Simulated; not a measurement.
# Ta4B4, r2SCAN: a self-consistent calculation at fixed positions

Program: an electronic-structure code (development build), plane waves with its own PAW datasets. The cell is a slab in vacuum. It was generated, and needn't be a real material.

## Input

Lengths are in Å, energies in eV and positions fractional. Keys for the starting density, mixing and convergence are left out.

```yaml
crystal:
  lattice:
    - [3.354382, 0.0, 0.0]
    - [1.579705, 4.143927, 0.0]
    - [0.0, 0.0, 13.384966]
  atoms:
    - { symbol: Ta, position: [0.156948, 0.703575, 0.057848] }
    - { symbol: Ta, position: [0.154043, 0.69547, 0.278722] }
    - { symbol: Ta, position: [0.864743, 0.299888, 0.164892] }
    - { symbol: Ta, position: [0.836052, 0.291982, 0.390018] }
    - { symbol: B, position: [0.43668, 0.126353, 0.05258] }
    - { symbol: B, position: [0.429363, 0.134845, 0.274652] }
    - { symbol: B, position: [0.563985, 0.871073, 0.164795] }
    - { symbol: B, position: [0.577033, 0.874983, 0.384933] }
kpoints:
  mp_grid: { grid: [6, 4, 1], shift: [0.5, 0.5, 0.0] }
magnetization:
  spin_polarized: false
scf:
  occupations: { method: fermi_dirac }
  lower_state_search: "off"
hamiltonian:
  pseudopotentials: { kind: paw }
  xc: r2scan
basis:
  ecutwfc: 500
```

## Result

- Free energy: -40403.5932 eV per cell, -5050.4492 eV per atom (its zero depends on the PAW datasets)
- Energy extrapolated to zero smearing: -40403.5551 eV per cell
- Valence electrons: 64
- k-points at the start of the run: 12
- Spin: not polarised

Electrons near each atom are the smooth valence density's integral over a sphere (radii in Å: Ta 1.40, B 1.15). The spheres may overlap, only waves up to 11 Å⁻¹ are summed, and the values aren't ionic charges.

| Atom | Electrons |
|---|---|
| Ta 1 | 11.39 |
| Ta 2 | 11.75 |
| Ta 3 | 11.77 |
| Ta 4 | 11.32 |
| B 5 | 2.96 |
| B 6 | 3.41 |
| B 7 | 3.42 |
| B 8 | 3.02 |

Long-wave Fourier components of the smooth valence density, as the integral over the cell of the density times exp(-iG·r), in electrons:

| h k l | d, Å | Re | Im |
|---|---|---|---|
| 0 0 1 | 13.385 | 7.79 | -43.7 |
| 0 0 2 | 6.692 | -6.82 | -2.82 |
| 0 0 3 | 4.462 | 5.56 | -10.6 |
| 0 1 0 | 4.144 | -4.85 | -0.20 |
| 0 1 1 | 3.959 | -1.82 | 10.4 |
| 0 1 -1 | 3.959 | 0.44 | 2.88 |
| 0 1 2 | 3.523 | 4.15 | 1.28 |
| 0 1 -2 | 3.523 | -1.59 | 0.17 |
| 0 0 4 | 3.346 | -5.58 | -4.30 |
| 1 0 0 | 3.134 | 10.3 | -0.32 |
| 1 1 0 | 3.083 | 10.9 | 0.14 |
| 1 0 1 | 3.052 | 2.28 | -13.9 |
| 1 0 -1 | 3.052 | 0.99 | 1.00 |
| 0 1 3 | 3.036 | -4.66 | 8.09 |

This state isn't known to be the ground state.
